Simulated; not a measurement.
# BaYb2NiO5, PBE: a self-consistent calculation at fixed positions

Program: an electronic-structure code (development build), plane waves with its own PAW datasets. The cell is disordered. It was generated, and needn't be a real material.

## Input

Lengths are in Å, energies in eV and positions fractional. Keys for the starting density, mixing and convergence are left out.

```yaml
crystal:
  lattice:
    - [4.643869, -0.368773, -0.89719]
    - [0.08084, 4.483431, -0.334711]
    - [0.367857, -0.349413, 5.884613]
  atoms:
    - { symbol: Ba, position: [0.501164, 0.336415, 0.229562] }
    - { symbol: Yb, position: [0.513872, 0.050751, 0.70057] }
    - { symbol: Yb, position: [0.053098, 0.816959, 0.960481] }
    - { symbol: Ni, position: [0.136716, 0.516812, 0.559312] }
    - { symbol: O, position: [0.611038, 0.570352, 0.785424] }
    - { symbol: O, position: [0.880601, 0.997838, 0.347157] }
    - { symbol: O, position: [0.007034, 0.492374, 0.230127] }
    - { symbol: O, position: [0.184404, 0.845868, 0.359095] }
    - { symbol: O, position: [0.615096, 0.81817, 0.09353] }
kpoints:
  mp_grid: { grid: [4, 4, 3], shift: [0.0, 0.5, 0.5] }
magnetization:
  spin_polarized: false
scf:
  occupations: { method: fermi_dirac }
  lower_state_search: "off"
hamiltonian:
  pseudopotentials: { kind: paw }
  xc: pbe
basis:
  ecutwfc: 420
```

## Result

- Free energy: -42209.7700 eV per cell, -4689.9744 eV per atom (its zero depends on the PAW datasets)
- Energy extrapolated to zero smearing: -42209.5956 eV per cell
- Valence electrons: 106
- k-points at the start of the run: 24
- Spin: not polarised

Electrons near each atom are the smooth valence density's integral over a sphere (radii in Å: Ba 1.40, Yb 1.40, Ni 1.38, O 0.95). The spheres may overlap, only waves up to 11 Å⁻¹ are summed, and the values aren't ionic charges.

| Atom | Electrons |
|---|---|
| Ba 1 | 7.64 |
| Yb 2 | 22.16 |
| Yb 3 | 22.25 |
| Ni 4 | 17.69 |
| O 5 | 5.55 |
| O 6 | 5.48 |
| O 7 | 5.64 |
| O 8 | 5.59 |
| O 9 | 5.59 |

Long-wave Fourier components of the smooth valence density, as its integral over the cell times exp(-iG·r), in electrons:

| h k l | d, Å | Re | Im |
|---|---|---|---|
| 0 0 1 | 5.805 | -0.48 | 12.2 |
| 1 0 0 | 4.699 | 6.30 | -11.2 |
| 0 1 0 | 4.448 | 8.23 | 19.5 |
| 1 0 -1 | 3.910 | 4.36 | 24.6 |
| 0 1 -1 | 3.794 | 11.1 | 8.96 |
| 1 0 1 | 3.440 | 7.77 | -7.18 |
| 1 -1 0 | 3.337 | -21.5 | -12.2 |
| 0 1 1 | 3.316 | 10.9 | 24.8 |
| 1 1 0 | 3.133 | -9.20 | 29.6 |
| 1 1 -1 | 2.998 | 20.5 | 9.56 |
| 1 -1 1 | 2.908 | 21.3 | -32.4 |
| 0 0 2 | 2.902 | -1.18 | -6.92 |
| 1 -1 -1 | 2.879 | 11.5 | -6.51 |
| 1 0 -2 | 2.627 | 30.9 | -29.0 |

This state isn't known to be the ground state.
